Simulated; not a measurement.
# La2Be2Sn6, PBE: a self-consistent calculation at fixed positions

Program: an electronic-structure code (development build), plane waves with its own PAW datasets. The cell is a slab in vacuum. It was generated, and needn't be a real material.

## Input

Lengths are in Å, energies in eV and positions fractional. Keys for the starting density, mixing and convergence are left out.

```yaml
crystal:
  lattice:
    - [6.292593, 0.0, 0.0]
    - [-0.147842, 6.4589, 0.0]
    - [0.0, 0.0, 22.15818706]
  atoms:
    - { symbol: La, position: [0.739838, 0.664671, 0.5253405] }
    - { symbol: La, position: [0.236297, 0.194078, 0.61639461] }
    - { symbol: Be, position: [0.010847, 0.105387, 0.43702949] }
    - { symbol: Be, position: [0.508484, 0.13073, 0.43909561] }
    - { symbol: Sn, position: [0.25106, 0.450755, 0.48496584] }
    - { symbol: Sn, position: [0.780949, 0.142236, 0.54948986] }
    - { symbol: Sn, position: [0.213611, 0.853946, 0.49308789] }
    - { symbol: Sn, position: [0.72995, 0.85764, 0.38635865] }
    - { symbol: Sn, position: [0.197926, 0.671544, 0.60764334] }
    - { symbol: Sn, position: [0.774298, 0.425077, 0.38360539] }
kpoints:
  mp_grid: { grid: [3, 3, 1], shift: [0.5, 0.5, 0.0] }
magnetization:
  spin_polarized: false
scf:
  occupations: { method: cold, width: 0.1471 }
  lower_state_search: "off"
hamiltonian:
  pseudopotentials: { kind: paw }
  xc: pbe
efield:
  axis: 3
  dipole_correction: true
basis:
  ecutwfc: 420
```

## Result

- Free energy: -48827.5974 eV per cell, -4882.7597 eV per atom (its zero depends on the PAW datasets)
- Energy extrapolated to zero smearing: -48827.6022 eV per cell
- Valence electrons: 110
- k-points at the start of the run: 5
- Spin: not polarised

Electrons near each atom are the smooth valence density's integral over a sphere (radii in Å: La 1.40, Be 1.31, Sn 1.40). The spheres may overlap, only waves up to 11 Å⁻¹ are summed, and the values aren't ionic charges.

| Atom | Electrons |
|---|---|
| La 1 | 8.20 |
| La 2 | 8.19 |
| Be 3 | 1.54 |
| Be 4 | 1.41 |
| Sn 5 | 12.29 |
| Sn 6 | 12.23 |
| Sn 7 | 12.41 |
| Sn 8 | 12.21 |
| Sn 9 | 12.30 |
| Sn 10 | 12.12 |

Long-wave Fourier components of the smooth valence density, as its integral over the cell times exp(-iG·r), in electrons:

| h k l | d, Å | Re | Im |
|---|---|---|---|
| 0 0 1 | 22.158 | -94.6 | 0.03 |
| 0 0 2 | 11.079 | 56.7 | -1.37 |
| 0 0 3 | 7.386 | -16.4 | 4.28 |
| 0 1 0 | 6.459 | -4.84 | 8.76 |
| 1 0 0 | 6.291 | 9.45 | 0.65 |
| 0 1 1 | 6.201 | 5.62 | -5.79 |
| 0 1 -1 | 6.201 | 1.85 | -9.77 |
| 1 0 1 | 6.052 | 13.4 | 4.54 |
| 1 0 -1 | 6.052 | -29.6 | -1.77 |
| 0 1 2 | 5.580 | -4.06 | 2.02 |
| 0 1 -2 | 5.580 | 1.74 | 8.65 |
| 0 0 4 | 5.540 | -8.43 | -7.74 |
| 1 0 2 | 5.471 | -24.0 | -11.4 |
| 1 0 -2 | 5.471 | 33.5 | -1.50 |

This state isn't known to be the ground state.
